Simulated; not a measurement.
# Ca2Na2C3O9, a composed functional: a self-consistent calculation at fixed positions

Program: an electronic-structure code (development build), plane waves with its own PAW datasets. The cell matches entry 9009888 of the Crystallography Open Database, at 0.988 times its volume per atom.

## Input

Lengths are in Å, energies in eV and positions fractional. Keys for the starting density, mixing and convergence are left out.

```yaml
crystal:
  lattice:
    - [-4.92774, 0.0, 0.0]
    - [0.0, -5.494525, 3.540163]
    - [0.0, 5.494525, 3.540163]
  atoms:
    - { symbol: Ca, position: [0.5, 0.7795, 0.2125] }
    - { symbol: Ca, position: [0.5, 0.2125, 0.7795] }
    - { symbol: Na, position: [0.0, 0.9263, 0.9263] }
    - { symbol: Na, position: [0.5, 0.6122, 0.6122] }
    - { symbol: C, position: [0.0, 0.8736, 0.4658] }
    - { symbol: C, position: [0.0, 0.4658, 0.8736] }
    - { symbol: O, position: [0.0, 0.8757, 0.2727] }
    - { symbol: O, position: [0.0, 0.2727, 0.8757] }
    - { symbol: O, position: [0.7739, 0.8696, 0.5608] }
    - { symbol: O, position: [0.2261, 0.5608, 0.8696] }
    - { symbol: O, position: [0.2261, 0.8696, 0.5608] }
    - { symbol: O, position: [0.7739, 0.5608, 0.8696] }
    - { symbol: C, position: [0.5, 0.2253, 0.2253] }
    - { symbol: O, position: [0.5, 0.0415, 0.0415] }
    - { symbol: O, position: [0.5, 0.2098, 0.4124] }
    - { symbol: O, position: [0.5, 0.4124, 0.2098] }
kpoints:
  mp_grid: { grid: [4, 3, 3], shift: [0.5, 0.0, 0.0] }
magnetization:
  spin_polarized: false
scf:
  occupations: { method: methfessel_paxton, width: 0.0445 }
  lower_state_search: "off"
hamiltonian:
  pseudopotentials: { kind: paw }
  xc: { exchange: rpbe, correlation: lda }
basis:
  ecutwfc: 420
```

## Result

- Free energy: -12663.0080 eV per cell, -791.4380 eV per atom (its zero depends on the PAW datasets)
- Energy extrapolated to zero smearing: -12663.0080 eV per cell
- Valence electrons: 104
- k-points at the start of the run: 8
- Spin: not polarised

Electrons near each atom are the smooth valence density's integral over a sphere (radii in Å: Ca 1.40, Na 1.40, C 1.06, O 0.95). The spheres may overlap, only waves up to 11 Å⁻¹ are summed, and the values aren't ionic charges.

| Atom | Electrons |
|---|---|
| Ca 1 | 8.48 |
| Ca 2 | 8.48 |
| Na 3 | 8.30 |
| Na 4 | 8.48 |
| C 5 | 6.11 |
| C 6 | 6.11 |
| O 7 | 6.03 |
| O 8 | 6.03 |
| O 9 | 6.04 |
| O 10 | 6.04 |
| O 11 | 6.04 |
| O 12 | 6.04 |
| C 13 | 6.08 |
| O 14 | 6.01 |
| O 15 | 6.04 |
| O 16 | 6.04 |

Long-wave Fourier components of the smooth valence density, as its integral over the cell times exp(-iG·r), in electrons:

| h k l | d, Å | Re | Im |
|---|---|---|---|
| 0 0 1 | 5.952 | 6.62 | 8.38 |
| 0 1 0 | 5.952 | 6.62 | 8.38 |
| 0 1 -1 | 5.495 | -8.93 | 0.00 |
| 1 0 0 | 4.928 | -14.6 | 0.00 |
| 1 0 1 | 3.796 | 8.88 | 11.3 |
| 1 0 -1 | 3.796 | 8.88 | -11.3 |
| 1 1 0 | 3.796 | 8.88 | 11.3 |
| 1 -1 0 | 3.796 | 8.88 | -11.3 |
| 1 1 -1 | 3.668 | -11.6 | 0.00 |
| 1 -1 1 | 3.668 | -11.6 | 0.00 |
| 0 1 1 | 3.540 | -1.53 | -17.4 |
| 0 1 -2 | 3.253 | -1.58 | 10.5 |
| 0 2 -1 | 3.253 | -1.58 | -10.5 |
| 0 0 2 | 2.976 | -1.62 | 8.70 |

This state isn't known to be the ground state.
